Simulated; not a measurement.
# Ti4O6, r2SCAN: a self-consistent calculation at fixed positions

Program: an electronic-structure code (development build), plane waves with its own PAW datasets. The cell is strained, with displaced atoms. It was generated, and needn't be a real material.

## Input

Lengths are in Å, energies in eV and positions fractional. Keys for the starting density, mixing and convergence are left out.

```yaml
crystal:
  lattice:
    - [5.15898729, 0.08876621, 0.07071108]
    - [2.89691521, 4.40436378, -0.02708811]
    - [2.90425345, 1.52742401, 4.24127839]
  atoms:
    - { symbol: Ti, position: [0.10815741, 0.11135059, 0.09221922] }
    - { symbol: Ti, position: [0.40253931, 0.40364706, 0.3975286] }
    - { symbol: Ti, position: [0.90394227, 0.89905936, 0.90503653] }
    - { symbol: Ti, position: [0.60602614, 0.60495602, 0.59610145] }
    - { symbol: O, position: [0.70639281, 0.80193901, 0.23200942] }
    - { symbol: O, position: [0.2559181, 0.7037389, 0.79007463] }
    - { symbol: O, position: [0.79828912, 0.24613687, 0.69910291] }
    - { symbol: O, position: [0.28685637, 0.20556985, 0.76211108] }
    - { symbol: O, position: [0.72819572, 0.31828314, 0.20877117] }
    - { symbol: O, position: [0.19820038, 0.73672806, 0.32103932] }
kpoints:
  mp_grid: { grid: [5, 4, 4], shift: [0.0, 0.0, 0.5] }
magnetization:
  spin_polarized: false
scf:
  occupations: { method: fermi_dirac, width: 0.0705 }
  lower_state_search: "off"
hamiltonian:
  pseudopotentials: { kind: paw }
  xc: r2scan
basis:
  ecutwfc: 500
```

## Result

- Free energy: -13398.7503 eV per cell, -1339.8750 eV per atom (its zero depends on the PAW datasets)
- Energy extrapolated to zero smearing: -13398.7390 eV per cell
- Valence electrons: 84
- k-points at the start of the run: 40
- Spin: not polarised

Electrons near each atom are the smooth valence density's integral over a sphere (radii in Å: Ti 1.40, O 0.95). The spheres may overlap, only waves up to 11 Å⁻¹ are summed, and the values aren't ionic charges.

| Atom | Electrons |
|---|---|
| Ti 1 | 15.82 |
| Ti 2 | 17.31 |
| Ti 3 | 17.02 |
| Ti 4 | 16.19 |
| O 5 | 6.60 |
| O 6 | 6.85 |
| O 7 | 6.52 |
| O 8 | 6.61 |
| O 9 | 6.92 |
| O 10 | 6.56 |

Long-wave Fourier components of the smooth valence density, as its integral over the cell times exp(-iG·r), in electrons:

| h k l | d, Å | Re | Im |
|---|---|---|---|
| 1 1 1 | 4.404 | -1.07 | 0.15 |
| 0 0 1 | 4.223 | 0.09 | 0.11 |
| 0 1 0 | 4.130 | -1.25 | 0.09 |
| 1 0 0 | 3.963 | -0.30 | -0.22 |
| 1 0 1 | 3.633 | 19.6 | 1.23 |
| 1 1 0 | 3.631 | 18.4 | -0.05 |
| 0 1 1 | 3.573 | 19.6 | 0.38 |
| 1 1 2 | 2.678 | -29.0 | 1.65 |
| 1 2 1 | 2.630 | -29.2 | 2.93 |
| 0 1 -1 | 2.573 | 18.0 | -2.20 |
| 2 1 1 | 2.564 | -28.7 | 1.62 |
| 1 0 -1 | 2.471 | 15.7 | -1.08 |
| 1 -1 0 | 2.434 | 17.2 | -0.26 |
| 2 1 2 | 2.259 | 0.40 | 0.48 |

This state isn't known to be the ground state.
